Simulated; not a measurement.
# Mn2H2O4, r2SCAN +U: a self-consistent calculation at fixed positions

Program: an electronic-structure code (development build), plane waves with its own PAW datasets. The cell is a known structure type with other elements put in, at an estimated volume. It was generated, and needn't be a real material.

## Input

Lengths are in Å, energies in eV and positions fractional. Keys for the starting density, mixing and convergence are left out.

```yaml
crystal:
  lattice:
    - [0.0, 4.59118106, 0.0]
    - [-1.32536007, 0.76520014, 4.82794833]
    - [1.32536007, 0.76520014, 4.82794833]
  atoms:
    - { symbol: Mn, position: [0.25, 0.25, 0.25] }
    - { symbol: Mn, position: [0.75, 0.75, 0.75] }
    - { symbol: H, position: [0.0, 0.0, 0.0] }
    - { symbol: H, position: [0.5, 0.5, 0.5] }
    - { symbol: O, position: [0.3825, 0.8525, 0.8525] }
    - { symbol: O, position: [0.8825, 0.3525, 0.3525] }
    - { symbol: O, position: [0.1175, 0.6475, 0.6475] }
    - { symbol: O, position: [0.6175, 0.1475, 0.1475] }
kpoints:
  mp_grid: { grid: [4, 7, 7], shift: [0.5, 0.0, 0.0] }
magnetization:
  spin_polarized: true
scf:
  occupations: { method: fermi_dirac, width: 0.0403 }
hamiltonian:
  pseudopotentials: { kind: paw }
  xc: r2scan
  hubbard:
    projectors: all-electron-ortho-atomic
    sites: [{ species: Mn, l: d, u_eff: 5.41 }]
basis:
  ecutwfc: 500
```

## Result

- Free energy: -10102.0130 eV per cell, -1262.7516 eV per atom (its zero depends on the PAW datasets)
- Energy extrapolated to zero smearing: -10102.0117 eV per cell
- Valence electrons: 56
- k-points at the start of the run: 56
- Spin: collinear
- Total spin moment of the cell: about 8.0 μB

Electrons near each atom are the smooth valence density's integral over a sphere (radii in Å: Mn 1.40, H 0.66, O 0.95). The spheres may overlap, only waves up to 11 Å⁻¹ are summed, and the values aren't ionic charges. The spin moments are the program's own, from other spheres that don't overlap.

| Atom | Electrons | Spin moment, μB |
|---|---|---|
| Mn 1 | 17.05 | 2.95 |
| Mn 2 | 17.05 | 2.95 |
| H 3 | 0.44 | 0.54 |
| H 4 | 0.44 | 0.54 |
| O 5 | 5.91 | -0.04 |
| O 6 | 5.91 | -0.04 |
| O 7 | 5.91 | -0.04 |
| O 8 | 5.91 | -0.04 |

Long-wave Fourier components of the smooth valence density, as the integral over the cell of the density times exp(-iG·r), in electrons:

| h k l | d, Å | Re | Im |
|---|---|---|---|
| 0 1 1 | 4.828 | -29.4 | 0.00 |
| 0 2 2 | 2.414 | 5.85 | 0.00 |
| 1 0 1 | 2.267 | -14.6 | 0.00 |
| 1 1 0 | 2.267 | -14.6 | 0.00 |
| 2 0 0 | 2.267 | -14.6 | 0.00 |
| 2 1 1 | 2.188 | 3.53 | 0.00 |
| 1 0 -1 | 2.188 | 3.53 | 0.00 |
| 1 -1 0 | 2.188 | 3.53 | 0.00 |
| 1 1 2 | 1.939 | 26.0 | 0.00 |
| 1 2 1 | 1.939 | 26.0 | 0.00 |
| 2 -1 -1 | 1.939 | 26.0 | 0.00 |
| 2 2 2 | 1.799 | -7.94 | 0.00 |
| 1 -2 -1 | 1.799 | -7.94 | 0.00 |
| 1 -1 -2 | 1.799 | -7.94 | 0.00 |

This state isn't known to be the ground state.
